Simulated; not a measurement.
# S4GeHgCu2, r2SCAN +U: a self-consistent calculation at fixed positions

Program: an electronic-structure code (development build), plane waves with its own PAW datasets. The cell matches entry 1532032 of the Crystallography Open Database, at 1.008 times its volume per atom.

## Input

Lengths are in Å, energies in eV and positions fractional. Keys for the starting density, mixing and convergence are left out.

```yaml
crystal:
  lattice:
    - [-2.75139817, 2.75139817, 5.28603593]
    - [2.75139817, -2.75139817, 5.28603593]
    - [2.75139817, 2.75139817, -5.28603593]
  atoms:
    - { symbol: S, position: [0.4, 0.4, 0.5358] }
    - { symbol: S, position: [0.6, 0.1358, 0.0] }
    - { symbol: S, position: [0.8642, 0.8642, 0.4642] }
    - { symbol: S, position: [0.1358, 0.6, 0.0] }
    - { symbol: Ge, position: [0.5, 0.5, 0.0] }
    - { symbol: Hg, position: [0.0, 0.0, 0.0] }
    - { symbol: Cu, position: [0.75, 0.25, 0.5] }
    - { symbol: Cu, position: [0.25, 0.75, 0.5] }
kpoints:
  mp_grid: { grid: [4, 4, 5], shift: [0.5, 0.5, 0.5] }
magnetization:
  spin_polarized: false
scf:
  occupations: { method: gaussian, width: 0.0532 }
  lower_state_search: "off"
hamiltonian:
  pseudopotentials: { kind: paw }
  xc: r2scan
  hubbard:
    projectors: all-electron-ortho-atomic
    sites: [{ species: Cu, l: d, u_eff: 3.88 }]
basis:
  ecutwfc: 500
```

## Result

- Free energy: -35018.7754 eV per cell, -4377.3469 eV per atom (its zero depends on the PAW datasets)
- Energy extrapolated to zero smearing: -35018.7754 eV per cell
- Valence electrons: 96
- k-points at the start of the run: 26
- Spin: not polarised

Electrons near each atom are the smooth valence density's integral over a sphere (radii in Å: S 1.32, Ge 1.40, Hg 1.40, Cu 1.40). The spheres may overlap, only waves up to 11 Å⁻¹ are summed, and the values aren't ionic charges.

| Atom | Electrons |
|---|---|
| S 1 | 5.45 |
| S 2 | 5.45 |
| S 3 | 5.45 |
| S 4 | 5.45 |
| Ge 5 | 13.20 |
| Hg 6 | 18.69 |
| Cu 7 | 18.79 |
| Cu 8 | 18.79 |

Eigenvalues of the Hubbard occupation matrices (for one spin):

- Cu 7 3d: 0.98 0.99 0.99 0.99 0.99
- Cu 8 3d: 0.98 0.99 0.99 0.99 0.99

Long-wave Fourier components of the smooth valence density, as its integral over the cell times exp(-iG·r), in electrons:

| h k l | d, Å | Re | Im |
|---|---|---|---|
| 1 1 -1 | 5.286 | -7.30 | 0.00 |
| 0 1 0 | 4.881 | 3.37 | 0.00 |
| 0 1 -1 | 4.881 | 3.37 | 0.00 |
| 1 0 0 | 4.881 | 3.37 | 0.00 |
| 1 0 -1 | 4.881 | 3.37 | 0.00 |
| 0 0 1 | 3.891 | -6.43 | 0.00 |
| 1 -1 0 | 3.891 | -6.43 | 0.00 |
| 0 2 -1 | 3.134 | 52.5 | -11.0 |
| 1 1 0 | 3.134 | 52.5 | 11.0 |
| 1 1 -2 | 3.134 | 52.5 | 11.0 |
| 2 0 -1 | 3.134 | 52.5 | -11.0 |
| 1 2 -2 | 2.968 | 3.87 | 0.00 |
| 1 2 -1 | 2.968 | 3.87 | 0.00 |
| 2 1 -2 | 2.968 | 3.87 | 0.00 |

This state isn't known to be the ground state.
